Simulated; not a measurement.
# V2N6Ca6, r2SCAN: a self-consistent calculation at fixed positions

Program: an electronic-structure code (development build), plane waves with its own PAW datasets. The cell matches entry 1005013 of the Crystallography Open Database, at 1.045 times its volume per atom.

## Input

Lengths are in Å, energies in eV and positions fractional. Keys for the starting density, mixing and convergence are left out.

```yaml
crystal:
  lattice:
    - [4.334678, 5.266147, 0.0]
    - [4.334678, -5.266147, 0.0]
    - [0.0, 0.0, -5.138298]
  atoms:
    - { symbol: V, position: [0.3028, 0.6972, 0.75] }
    - { symbol: V, position: [0.6972, 0.3028, 0.25] }
    - { symbol: "N", position: [0.127, 0.873, 0.75] }
    - { symbol: "N", position: [0.873, 0.127, 0.25] }
    - { symbol: "N", position: [0.1826, 0.4332, 0.75] }
    - { symbol: "N", position: [0.8174, 0.5668, 0.25] }
    - { symbol: "N", position: [0.4332, 0.1826, 0.25] }
    - { symbol: "N", position: [0.5668, 0.8174, 0.75] }
    - { symbol: Ca, position: [0.1085, 0.8915, 0.25] }
    - { symbol: Ca, position: [0.8915, 0.1085, 0.75] }
    - { symbol: Ca, position: [0.598, 0.8298, 0.25] }
    - { symbol: Ca, position: [0.402, 0.1702, 0.75] }
    - { symbol: Ca, position: [0.8298, 0.598, 0.75] }
    - { symbol: Ca, position: [0.1702, 0.402, 0.25] }
kpoints:
  mp_grid: { grid: [3, 3, 4], shift: [0.5, 0.5, 0.5] }
magnetization:
  spin_polarized: false
scf:
  occupations: { method: fermi_dirac }
  lower_state_search: "off"
hamiltonian:
  pseudopotentials: { kind: paw }
  xc: r2scan
basis:
  ecutwfc: 500
```

## Result

- Free energy: -19090.5129 eV per cell, -1363.6081 eV per atom (its zero depends on the PAW datasets)
- Energy extrapolated to zero smearing: -19090.5120 eV per cell
- Valence electrons: 116
- k-points at the start of the run: 8
- Spin: not polarised

Electrons near each atom are the smooth valence density's integral over a sphere (radii in Å: V 1.40, N 1.02, Ca 1.40). The spheres may overlap, only waves up to 11 Å⁻¹ are summed, and the values aren't ionic charges.

| Atom | Electrons |
|---|---|
| V 1 | 13.26 |
| V 2 | 13.26 |
| N 3 | 4.89 |
| N 4 | 4.89 |
| N 5 | 4.83 |
| N 6 | 4.83 |
| N 7 | 4.83 |
| N 8 | 4.83 |
| Ca 9 | 8.50 |
| Ca 10 | 8.50 |
| Ca 11 | 8.49 |
| Ca 12 | 8.49 |
| Ca 13 | 8.49 |
| Ca 14 | 8.49 |

Long-wave Fourier components of the smooth valence density, as its integral over the cell times exp(-iG·r), in electrons:

| h k l | d, Å | Re | Im |
|---|---|---|---|
| 0 1 0 | 6.694 | 1.78 | 0.00 |
| 1 0 0 | 6.694 | 1.78 | 0.00 |
| 1 -1 0 | 5.266 | -10.8 | 0.00 |
| 1 1 0 | 4.335 | 4.56 | 0.00 |
| 0 1 1 | 4.076 | -16.2 | 0.00 |
| 0 1 -1 | 4.076 | 16.2 | 0.00 |
| 1 0 1 | 4.076 | 16.2 | 0.00 |
| 1 0 -1 | 4.076 | -16.2 | 0.00 |
| 1 -1 1 | 3.678 | -6.42 | 0.00 |
| 1 -1 -1 | 3.678 | 6.42 | 0.00 |
| 0 2 0 | 3.347 | -14.3 | 0.00 |
| 2 0 0 | 3.347 | -14.3 | 0.00 |
| 1 -2 0 | 3.254 | 10.6 | 0.00 |
| 2 -1 0 | 3.254 | 10.6 | 0.00 |

This state isn't known to be the ground state.
